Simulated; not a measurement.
# TaSe2Pb, r2SCAN: a self-consistent calculation at fixed positions

Program: an electronic-structure code (development build), plane waves with its own PAW datasets. The cell is strained, with displaced atoms. It was generated, and needn't be a real material.

## Input

Lengths are in Å, energies in eV and positions fractional. Keys for the starting density, mixing and convergence are left out.

```yaml
crystal:
  lattice:
    - [3.491301, 0.002304, 0.021232]
    - [-1.743655, 3.103201, -0.019011]
    - [0.05771, -0.026348, 9.226862]
  atoms:
    - { symbol: Ta, position: [0.339771, 0.674424, 0.507764] }
    - { symbol: Se, position: [0.040027, 0.062075, 0.283229] }
    - { symbol: Se, position: [0.998075, 0.007845, 0.710326] }
    - { symbol: Pb, position: [0.00028, 0.956051, 0.012907] }
kpoints:
  mp_grid: { grid: [6, 6, 2], shift: [0.5, 0.5, 0.5] }
magnetization:
  spin_polarized: false
scf:
  occupations: { method: fermi_dirac }
  lower_state_search: "off"
hamiltonian:
  pseudopotentials: { kind: paw }
  xc: r2scan
basis:
  ecutwfc: 500
```

## Result

- Free energy: -32822.4619 eV per cell, -8205.6155 eV per atom (its zero depends on the PAW datasets)
- Energy extrapolated to zero smearing: -32822.4394 eV per cell
- Valence electrons: 59
- k-points at the start of the run: 36
- Spin: not polarised

Electrons near each atom are the smooth valence density's integral over a sphere (radii in Å: Ta 1.40, Se 1.40, Pb 1.40). The spheres may overlap, only waves up to 11 Å⁻¹ are summed, and the values aren't ionic charges.

| Atom | Electrons |
|---|---|
| Ta 1 | 10.73 |
| Se 2 | 15.11 |
| Se 3 | 15.09 |
| Pb 4 | 12.04 |

Long-wave Fourier components of the smooth valence density, as the integral over the cell of the density times exp(-iG·r), in electrons:

| h k l | d, Å | Re | Im |
|---|---|---|---|
| 0 0 1 | 9.226 | -5.99 | -0.61 |
| 0 0 2 | 4.613 | -4.48 | -3.56 |
| 0 1 0 | 3.104 | 25.7 | 3.26 |
| 0 0 3 | 3.075 | 15.0 | 0.06 |
| 1 0 0 | 3.045 | 25.7 | -8.11 |
| 1 -1 0 | 3.041 | 25.7 | 5.72 |
| 0 1 -1 | 2.947 | 8.84 | -2.56 |
| 0 1 1 | 2.937 | 1.57 | -2.60 |
| 1 -1 1 | 2.900 | 5.61 | -8.43 |
| 1 0 1 | 2.898 | 3.27 | 5.16 |
| 1 0 -1 | 2.885 | 8.11 | 6.14 |
| 1 -1 -1 | 2.877 | 4.80 | -6.91 |
| 0 1 -2 | 2.582 | -15.4 | 11.9 |
| 0 1 2 | 2.569 | -11.2 | 8.34 |

This state isn't known to be the ground state.
